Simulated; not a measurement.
# N7SrNb2Te2, a composed functional: a self-consistent calculation at fixed positions

Program: an electronic-structure code (development build), plane waves with its own PAW datasets. The cell is a known structure type with other elements put in, at an estimated volume. It was generated, and needn't be a real material.

## Input

Lengths are in Å, energies in eV and positions fractional. Keys for the starting density, mixing and convergence are left out.

```yaml
crystal:
  lattice:
    - [-3.076788, 3.080858, 0.0]
    - [3.076788, 0.0, 9.90651]
    - [3.076788, 3.080858, 0.0]
  atoms:
    - { symbol: "N", position: [0.2855, 0.571, 0.7145] }
    - { symbol: "N", position: [0.7145, 0.429, 0.2855] }
    - { symbol: Sr, position: [0.0, 0.0, 0.0] }
    - { symbol: "N", position: [0.5, 0.0, 0.5] }
    - { symbol: Nb, position: [0.38456, 0.76912, 0.61544] }
    - { symbol: Nb, position: [0.61544, 0.23088, 0.38456] }
    - { symbol: Te, position: [0.25, 0.5, 0.25] }
    - { symbol: Te, position: [0.75, 0.5, 0.75] }
    - { symbol: "N", position: [0.1073, 0.2146, 0.3927] }
    - { symbol: "N", position: [0.3927, 0.7854, 0.1073] }
    - { symbol: "N", position: [0.8927, 0.7854, 0.6073] }
    - { symbol: "N", position: [0.6073, 0.2146, 0.8927] }
kpoints:
  mp_grid: { grid: [4, 2, 4], shift: [0.5, 0.5, 0.5] }
magnetization:
  spin_polarized: false
scf:
  occupations: { method: gaussian, width: 0.0325 }
  lower_state_search: "off"
hamiltonian:
  pseudopotentials: { kind: paw }
  xc: { exchange: r2scan, correlation: pbe }
basis:
  ecutwfc: 500
```

## Result

- Free energy: -29357.1801 eV per cell, -2446.4317 eV per atom (its zero depends on the PAW datasets)
- Energy extrapolated to zero smearing: -29357.1801 eV per cell
- Valence electrons: 103
- k-points at the start of the run: 10
- Spin: not polarised

Electrons near each atom are the smooth valence density's integral over a sphere (radii in Å: N 1.02, Sr 1.40, Nb 1.40, Te 1.40). The spheres may overlap, only waves up to 11 Å⁻¹ are summed, and the values aren't ionic charges.

| Atom | Electrons |
|---|---|
| N 1 | 5.03 |
| N 2 | 5.03 |
| Sr 3 | 7.91 |
| N 4 | 4.59 |
| Nb 5 | 11.43 |
| Nb 6 | 11.43 |
| Te 7 | 14.03 |
| Te 8 | 14.03 |
| N 9 | 4.65 |
| N 10 | 4.65 |
| N 11 | 4.65 |
| N 12 | 4.65 |

Long-wave Fourier components of the smooth valence density, as its integral over the cell times exp(-iG·r), in electrons:

| h k l | d, Å | Re | Im |
|---|---|---|---|
| 0 1 0 | 9.906 | -17.4 | 0.00 |
| 0 2 0 | 4.953 | 6.95 | 0.00 |
| 0 0 1 | 4.253 | -13.0 | 0.00 |
| 0 1 1 | 4.253 | -13.0 | 0.00 |
| 1 0 0 | 4.253 | -13.0 | 0.00 |
| 1 -1 0 | 4.253 | -13.0 | 0.00 |
| 0 1 -1 | 3.635 | 15.5 | 0.00 |
| 0 2 1 | 3.635 | 15.5 | 0.00 |
| 1 1 0 | 3.635 | 15.5 | 0.00 |
| 1 -2 0 | 3.635 | 15.5 | 0.00 |
| 0 3 0 | 3.302 | -27.0 | 0.00 |
| 1 0 1 | 3.081 | -4.03 | 0.00 |
| 1 -1 -1 | 3.077 | -4.03 | 0.00 |
| 1 1 1 | 2.942 | 18.7 | 0.00 |

This state isn't known to be the ground state.
